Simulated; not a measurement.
# Pb2Tl4Zr2S8, r2SCAN: a self-consistent calculation at fixed positions

Program: an electronic-structure code (development build), plane waves with its own PAW datasets. The cell is a slab in vacuum. It was generated, and needn't be a real material.

## Input

Lengths are in Å, energies in eV and positions fractional. Keys for the starting density, mixing and convergence are left out.

```yaml
crystal:
  lattice:
    - [6.636835, 0.0, 0.0]
    - [-0.556416, 8.318388, 0.0]
    - [0.0, 0.0, 19.979626]
  atoms:
    - { symbol: Pb, position: [0.78429, 0.580144, 0.036591] }
    - { symbol: Pb, position: [0.281714, 0.318953, 0.030624] }
    - { symbol: Tl, position: [0.94948, 0.322246, 0.216173] }
    - { symbol: Tl, position: [0.934532, 0.806907, 0.205636] }
    - { symbol: Tl, position: [0.438057, 0.083761, 0.218438] }
    - { symbol: Tl, position: [0.46658, 0.575543, 0.215005] }
    - { symbol: Zr, position: [0.770304, 0.06606, 0.027445] }
    - { symbol: Zr, position: [0.279984, 0.828531, 0.0274] }
    - { symbol: S, position: [0.105458, 0.057702, 0.108366] }
    - { symbol: S, position: [0.786459, 0.550019, 0.325173] }
    - { symbol: S, position: [0.280678, 0.332329, 0.321728] }
    - { symbol: S, position: [0.600223, 0.842376, 0.1081] }
    - { symbol: S, position: [0.62582, 0.287922, 0.106778] }
    - { symbol: S, position: [0.273308, 0.768733, 0.32131] }
    - { symbol: S, position: [0.726256, 0.094539, 0.320967] }
    - { symbol: S, position: [0.130782, 0.59496, 0.10323] }
kpoints:
  mp_grid: { grid: [3, 2, 1], shift: [0.5, 0.0, 0.0] }
magnetization:
  spin_polarized: false
scf:
  occupations: { method: fermi_dirac }
  lower_state_search: "off"
hamiltonian:
  pseudopotentials: { kind: paw }
  xc: r2scan
basis:
  ecutwfc: 500
```

## Result

- Free energy: -85308.3445 eV per cell, -5331.7715 eV per atom (its zero depends on the PAW datasets)
- Energy extrapolated to zero smearing: -85308.0004 eV per cell
- Valence electrons: 152
- k-points at the start of the run: 4
- Spin: not polarised

Electrons near each atom are the smooth valence density's integral over a sphere (radii in Å: Pb 1.40, Tl 1.40, Zr 1.40, S 1.32). The spheres may overlap, only waves up to 11 Å⁻¹ are summed, and the values aren't ionic charges.

| Atom | Electrons |
|---|---|
| Pb 1 | 11.90 |
| Pb 2 | 11.88 |
| Tl 3 | 11.15 |
| Tl 4 | 11.15 |
| Tl 5 | 11.15 |
| Tl 6 | 11.16 |
| Zr 7 | 9.73 |
| Zr 8 | 9.74 |
| S 9 | 5.21 |
| S 10 | 4.84 |
| S 11 | 4.86 |
| S 12 | 5.27 |
| S 13 | 5.23 |
| S 14 | 4.85 |
| S 15 | 4.90 |
| S 16 | 5.28 |

Long-wave Fourier components of the smooth valence density, as its integral over the cell times exp(-iG·r), in electrons:

| h k l | d, Å | Re | Im |
|---|---|---|---|
| 0 0 1 | 19.980 | 69.2 | -95.5 |
| 0 0 2 | 9.990 | -7.56 | -43.4 |
| 0 1 0 | 8.318 | -3.28 | -0.66 |
| 0 1 1 | 7.679 | 0.67 | 4.15 |
| 0 1 -1 | 7.679 | 1.96 | -2.01 |
| 0 0 3 | 6.660 | 19.9 | -4.29 |
| 1 0 0 | 6.622 | -2.42 | 1.17 |
| 0 1 2 | 6.392 | 4.06 | -0.94 |
| 0 1 -2 | 6.392 | -0.44 | 3.06 |
| 1 0 1 | 6.286 | 2.08 | 2.22 |
| 1 0 -1 | 6.286 | -0.93 | -1.64 |
| 1 0 2 | 5.519 | 3.00 | -2.96 |
| 1 0 -2 | 5.519 | -0.16 | 0.62 |
| 1 -1 0 | 5.358 | -0.80 | -3.11 |

This state isn't known to be the ground state.
